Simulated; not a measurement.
# CaSi6, r2SCAN: a self-consistent calculation at fixed positions

Program: an electronic-structure code (development build), plane waves with its own PAW datasets. The cell is a known structure type with other elements put in, at an estimated volume, with no exact symmetry. It was generated, and needn't be a real material.

## Input

Lengths are in Å, energies in eV and positions fractional. Keys for the starting density, mixing and convergence are left out.

```yaml
crystal:
  lattice:
    - [4.89112545, 0.02023019, 0.03343519]
    - [0.02023019, 4.82500851, 0.04880064]
    - [0.03343519, 0.04880064, 4.8536284]
  atoms:
    - { symbol: Ca, position: [0.511662, 0.499219, 0.484163] }
    - { symbol: Si, position: [0.039066, 0.000424, 0.301159] }
    - { symbol: Si, position: [0.978545, 0.998759, 0.712079] }
    - { symbol: Si, position: [0.332074, 0.987251, 0.991119] }
    - { symbol: Si, position: [0.729612, 0.983167, 0.039575] }
    - { symbol: Si, position: [0.985246, 0.278928, 0.993886] }
    - { symbol: Si, position: [0.018758, 0.72215, 0.03125] }
kpoints:
  mp_grid: { grid: [4, 4, 4], shift: [0.5, 0.0, 0.5] }
magnetization:
  spin_polarized: false
scf:
  occupations: { method: fermi_dirac }
  lower_state_search: "off"
hamiltonian:
  pseudopotentials: { kind: paw }
  xc: r2scan
basis:
  ecutwfc: 500
```

## Result

- Free energy: -5637.7794 eV per cell, -805.3971 eV per atom (its zero depends on the PAW datasets)
- Energy extrapolated to zero smearing: -5637.7235 eV per cell
- Valence electrons: 34
- k-points at the start of the run: 32
- Spin: not polarised

Electrons near each atom are the smooth valence density's integral over a sphere (radii in Å: Ca 1.40, Si 1.40). The spheres may overlap, only waves up to 11 Å⁻¹ are summed, and the values aren't ionic charges.

| Atom | Electrons |
|---|---|
| Ca 1 | 8.30 |
| Si 2 | 5.31 |
| Si 3 | 5.08 |
| Si 4 | 4.84 |
| Si 5 | 5.59 |
| Si 6 | 5.11 |
| Si 7 | 5.35 |

Long-wave Fourier components of the smooth valence density, as its integral over the cell times exp(-iG·r), in electrons:

| h k l | d, Å | Re | Im |
|---|---|---|---|
| 1 0 0 | 4.891 | 0.97 | 0.58 |
| 0 0 1 | 4.853 | 1.16 | -1.60 |
| 0 1 0 | 4.824 | 1.82 | 0.47 |
| 1 0 1 | 3.468 | 7.39 | 0.21 |
| 0 1 1 | 3.456 | 8.33 | 0.69 |
| 1 1 0 | 3.449 | 8.08 | -0.44 |
| 1 0 -1 | 3.421 | 7.53 | -0.65 |
| 1 -1 0 | 3.421 | 7.47 | -0.35 |
| 0 1 -1 | 3.387 | 7.39 | -0.07 |
| 1 1 1 | 2.843 | -6.20 | 0.00 |
| 1 -1 -1 | 2.802 | -6.17 | 1.13 |
| 1 -1 1 | 2.790 | -6.80 | 0.11 |
| 1 1 -1 | 2.780 | -6.21 | 0.94 |
| 2 0 0 | 2.445 | 6.11 | -0.47 |

This state isn't known to be the ground state.
